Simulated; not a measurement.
# Ag4Yb2, a composed functional: a self-consistent calculation at fixed positions

Program: an electronic-structure code (development build), plane waves with its own PAW datasets. The cell matches entry 1509726 of the Crystallography Open Database, at 1.031 times its volume per atom.

## Input

Lengths are in Å, energies in eV and positions fractional. Keys for the starting density, mixing and convergence are left out.

```yaml
crystal:
  lattice:
    - [-2.35914522, 3.63846761, 4.13039812]
    - [2.35914522, -3.63846761, 4.13039812]
    - [2.35914522, 3.63846761, -4.13039812]
  atoms:
    - { symbol: Ag, position: [0.23, 0.17, 0.06] }
    - { symbol: Ag, position: [0.61, 0.17, 0.44] }
    - { symbol: Ag, position: [0.77, 0.83, 0.94] }
    - { symbol: Ag, position: [0.39, 0.83, 0.56] }
    - { symbol: Yb, position: [0.89, 0.64, 0.25] }
    - { symbol: Yb, position: [0.11, 0.36, 0.75] }
kpoints:
  mp_grid: { grid: [4, 5, 5], shift: [0.0, 0.5, 0.0] }
magnetization:
  spin_polarized: false
scf:
  occupations: { method: fermi_dirac }
  lower_state_search: "off"
hamiltonian:
  pseudopotentials: { kind: paw }
  xc: { exchange: { rpw86: 0.43, b88: 0.57 }, correlation: lyp }
basis:
  ecutwfc: 420
```

## Result

- Free energy: -58137.6965 eV per cell, -9689.6161 eV per atom (its zero depends on the PAW datasets)
- Energy extrapolated to zero smearing: -58137.6044 eV per cell
- Valence electrons: 124
- k-points at the start of the run: 51
- Spin: not polarised

Electrons near each atom are the smooth valence density's integral over a sphere (radii in Å: Ag 1.40, Yb 1.40). The spheres may overlap, only waves up to 11 Å⁻¹ are summed, and the values aren't ionic charges.

| Atom | Electrons |
|---|---|
| Ag 1 | 18.16 |
| Ag 2 | 18.16 |
| Ag 3 | 18.16 |
| Ag 4 | 18.16 |
| Yb 5 | 22.16 |
| Yb 6 | 22.16 |

Long-wave Fourier components of the smooth valence density, as its integral over the cell times exp(-iG·r), in electrons:

| h k l | d, Å | Re | Im |
|---|---|---|---|
| 0 1 -1 | 5.460 | -10.8 | 0.00 |
| 1 0 0 | 5.460 | 10.8 | 0.00 |
| 1 1 -1 | 4.130 | -39.8 | 0.00 |
| 0 1 0 | 4.097 | 4.87 | 0.00 |
| 1 0 -1 | 4.097 | 4.86 | 0.00 |
| 1 -1 1 | 3.639 | 5.45 | 0.00 |
| 0 2 -1 | 2.858 | 46.4 | 0.00 |
| 1 1 0 | 2.858 | -46.4 | 0.00 |
| 1 1 -2 | 2.858 | 46.4 | 0.00 |
| 2 0 -1 | 2.858 | -46.4 | 0.00 |
| 0 2 -2 | 2.730 | -12.5 | 0.00 |
| 2 0 0 | 2.730 | -12.5 | 0.00 |
| 0 1 -2 | 2.720 | 36.2 | 0.00 |
| 1 0 1 | 2.720 | 36.2 | 0.00 |

This state isn't known to be the ground state.
